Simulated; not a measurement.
# Si4Hf4, r2SCAN: a self-consistent calculation at fixed positions

Program: an electronic-structure code (development build), plane waves with its own PAW datasets. The cell is strained, with displaced atoms. It was generated, and needn't be a real material.

## Input

Lengths are in Å, energies in eV and positions fractional. Keys for the starting density, mixing and convergence are left out.

```yaml
crystal:
  lattice:
    - [6.933831, 0.094201, 0.044614]
    - [0.051579, 3.831233, 0.022092]
    - [0.033824, 0.03059, 5.416413]
  atoms:
    - { symbol: Si, position: [0.04364, 0.246184, 0.62554] }
    - { symbol: Si, position: [0.460491, 0.752743, 0.130598] }
    - { symbol: Si, position: [0.537968, 0.23815, 0.872539] }
    - { symbol: Si, position: [0.949263, 0.751469, 0.36637] }
    - { symbol: Hf, position: [0.187026, 0.243857, 0.126344] }
    - { symbol: Hf, position: [0.32798, 0.74781, 0.625951] }
    - { symbol: Hf, position: [0.672042, 0.272955, 0.369952] }
    - { symbol: Hf, position: [0.827376, 0.746927, 0.880206] }
kpoints:
  mp_grid: { grid: [3, 5, 4], shift: [0.5, 0.5, 0.0] }
magnetization:
  spin_polarized: false
scf:
  occupations: { method: fermi_dirac }
  lower_state_search: "off"
hamiltonian:
  pseudopotentials: { kind: paw }
  xc: r2scan
basis:
  ecutwfc: 500
```

## Result

- Free energy: -65494.8490 eV per cell, -8186.8561 eV per atom (its zero depends on the PAW datasets)
- Energy extrapolated to zero smearing: -65494.8149 eV per cell
- Valence electrons: 120
- k-points at the start of the run: 31
- Spin: not polarised

Electrons near each atom are the smooth valence density's integral over a sphere (radii in Å: Si 1.40, Hf 1.40). The spheres may overlap, only waves up to 11 Å⁻¹ are summed, and the values aren't ionic charges.

| Atom | Electrons |
|---|---|
| Si 1 | 3.66 |
| Si 2 | 3.79 |
| Si 3 | 3.75 |
| Si 4 | 3.67 |
| Hf 5 | 23.99 |
| Hf 6 | 23.98 |
| Hf 7 | 24.01 |
| Hf 8 | 23.96 |

Long-wave Fourier components of the smooth valence density, as its integral over the cell times exp(-iG·r), in electrons:

| h k l | d, Å | Re | Im |
|---|---|---|---|
| 1 0 0 | 6.931 | -2.21 | -0.82 |
| 0 0 1 | 5.416 | 1.02 | -1.21 |
| 1 0 1 | 4.294 | 21.1 | 1.35 |
| 1 0 -1 | 4.242 | 20.4 | -0.83 |
| 0 1 0 | 3.830 | -2.53 | 0.22 |
| 2 0 0 | 3.466 | -39.9 | 2.33 |
| 1 1 0 | 3.391 | 0.32 | -1.72 |
| 1 -1 0 | 3.315 | 2.49 | -4.52 |
| 0 1 1 | 3.144 | -44.8 | 1.14 |
| 0 1 -1 | 3.111 | 49.0 | -0.95 |
| 2 0 1 | 2.936 | -39.3 | 3.68 |
| 2 0 -1 | 2.903 | 34.8 | -0.67 |
| 1 1 1 | 2.895 | -43.3 | 1.89 |
| 1 1 -1 | 2.854 | -41.6 | 2.46 |

This state isn't known to be the ground state.
